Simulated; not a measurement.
# Ru4La2, r2SCANh: a self-consistent calculation at fixed positions

Program: an electronic-structure code (development build), plane waves with its own PAW datasets. The cell matches entry 1539030 of the Crystallography Open Database, at 1.041 times its volume per atom.

## Input

Lengths are in Å, energies in eV and positions fractional. Keys for the starting density, mixing and convergence are left out.

```yaml
crystal:
  lattice:
    - [0.0, 3.90376882, 3.90376882]
    - [3.90376882, 0.0, 3.90376882]
    - [3.90376882, 3.90376882, 0.0]
  atoms:
    - { symbol: Ru, position: [0.625, 0.625, 0.625], spin: 2.0 }
    - { symbol: Ru, position: [0.125, 0.625, 0.625], spin: 2.0 }
    - { symbol: Ru, position: [0.625, 0.625, 0.125], spin: 2.0 }
    - { symbol: Ru, position: [0.625, 0.125, 0.625], spin: 2.0 }
    - { symbol: La, position: [0.0, 0.0, 0.0] }
    - { symbol: La, position: [0.25, 0.25, 0.25] }
kpoints:
  mp_grid: { grid: [4, 4, 4], shift: [0, 0, 0] }
magnetization:
  spin_polarized: true
scf:
  occupations: { method: gaussian, width: 0.0418 }
hamiltonian:
  pseudopotentials: { kind: paw }
  xc: r2scanh
basis:
  ecutwfc: 500
```

## Result

- Free energy: -36089.7455 eV per cell, -6014.9576 eV per atom (its zero depends on the PAW datasets)
- Energy extrapolated to zero smearing: -36089.7455 eV per cell
- Valence electrons: 86
- k-points at the start of the run: 8
- Spin: collinear
- Total spin moment of the cell: about 4.0 μB

Electrons near each atom are the smooth valence density's integral over a sphere (radii in Å: Ru 1.40, La 1.40). The spheres may overlap, only waves up to 11 Å⁻¹ are summed, and the values aren't ionic charges. The spin moments are the program's own, from other spheres that don't overlap.

| Atom | Electrons | Spin moment, μB |
|---|---|---|
| Ru 1 | 15.11 | 1.19 |
| Ru 2 | 15.10 | 1.21 |
| Ru 3 | 15.10 | 1.21 |
| Ru 4 | 15.10 | 1.21 |
| La 5 | 8.31 | -0.19 |
| La 6 | 8.31 | -0.19 |

Long-wave Fourier components of the smooth valence density, as its integral over the cell times exp(-iG·r), in electrons:

| h k l | d, Å | Re | Im |
|---|---|---|---|
| 0 1 0 | 4.508 | -11.2 | 11.2 |
| 1 0 0 | 4.508 | -11.2 | 11.2 |
| 1 1 1 | 4.508 | -11.2 | -11.2 |
| 0 0 1 | 4.508 | -11.2 | 11.2 |
| 0 1 -1 | 2.760 | 6.68 | 0.00 |
| 1 0 -1 | 2.760 | 6.68 | 0.00 |
| 1 1 2 | 2.760 | 6.68 | 0.00 |
| 1 2 1 | 2.760 | 6.68 | 0.00 |
| 1 -1 0 | 2.760 | 6.68 | 0.00 |
| 2 1 1 | 2.760 | 6.68 | 0.00 |
| 0 1 2 | 2.354 | 12.8 | 12.8 |
| 0 2 1 | 2.354 | 12.8 | 12.8 |
| 1 0 2 | 2.354 | 12.8 | 12.8 |
| 1 2 2 | 2.354 | 12.8 | -12.8 |

This state isn't known to be the ground state.
